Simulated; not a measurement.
# I2Al, a composed functional: a self-consistent calculation at fixed positions

Program: an electronic-structure code (development build), plane waves with its own PAW datasets. The system is an isolated atom, molecule or cluster in a periodic box.

## Input

Lengths are in Å, energies in eV and positions fractional. Keys for the starting density, mixing and convergence are left out.

```yaml
crystal:
  lattice:
    - [14.294042, 0.0, 0.0]
    - [0.0, 11.653294, 0.0]
    - [0.0, 0.0, 11.667941]
  atoms:
    - { symbol: I, position: [0.358955994, 0.440298888, 0.482344325] }
    - { symbol: Al, position: [0.503341727, 0.522983748, 0.560253833] }
    - { symbol: I, position: [0.641044006, 0.559701112, 0.439746167] }
kpoints:
  mp_grid: { grid: [1, 1, 1], shift: [0.0, 0.0, 0.0] }
magnetization:
  spin_polarized: true
scf:
  occupations: { method: fermi_dirac }
hamiltonian:
  pseudopotentials: { kind: paw }
  xc: { exchange: r2scan, correlation: pbe }
basis:
  ecutwfc: 500
```

## Result

- Free energy: -15595.7809 eV per cell, -5198.5936 eV per atom (its zero depends on the PAW datasets)
- Energy extrapolated to zero smearing: -15595.7808 eV per cell
- Valence electrons: 37
- k-points at the start of the run: 1
- Spin: collinear
- Total spin moment of the cell: about -1.0 μB

Electrons near each atom are the smooth valence density's integral over a sphere (radii in Å: I 1.40, Al 1.40). The spheres may overlap, only waves up to 11 Å⁻¹ are summed, and the values aren't ionic charges. The spin moments are the program's own, from other spheres that don't overlap.

| Atom | Electrons | Spin moment, μB |
|---|---|---|
| I 1 | 15.14 | -0.06 |
| Al 2 | 1.92 | -0.23 |
| I 3 | 15.14 | -0.06 |

Long-wave Fourier components of the smooth valence density, as its integral over the cell times exp(-iG·r), in electrons:

| h k l | d, Å | Re | Im |
|---|---|---|---|
| 1 0 0 | 14.294 | -23.6 | 0.06 |
| 0 0 1 | 11.668 | -33.8 | -6.93 |
| 0 1 0 | 11.653 | -33.0 | 0.37 |
| 1 0 1 | 9.039 | 24.7 | 4.77 |
| 1 0 -1 | 9.039 | 18.4 | -3.29 |
| 1 1 0 | 9.032 | 12.0 | -0.37 |
| 1 -1 0 | 9.032 | 30.2 | 0.29 |
| 0 1 1 | 8.245 | 31.6 | 6.27 |
| 0 1 -1 | 8.245 | 28.9 | -6.13 |
| 2 0 0 | 7.147 | -4.08 | -0.08 |
| 1 1 1 | 7.142 | -14.5 | -2.20 |
| 1 1 -1 | 7.142 | -7.23 | 0.92 |
| 1 -1 1 | 7.142 | -29.7 | -6.35 |
| 1 -1 -1 | 7.142 | -25.6 | 4.94 |

This state isn't known to be the ground state.
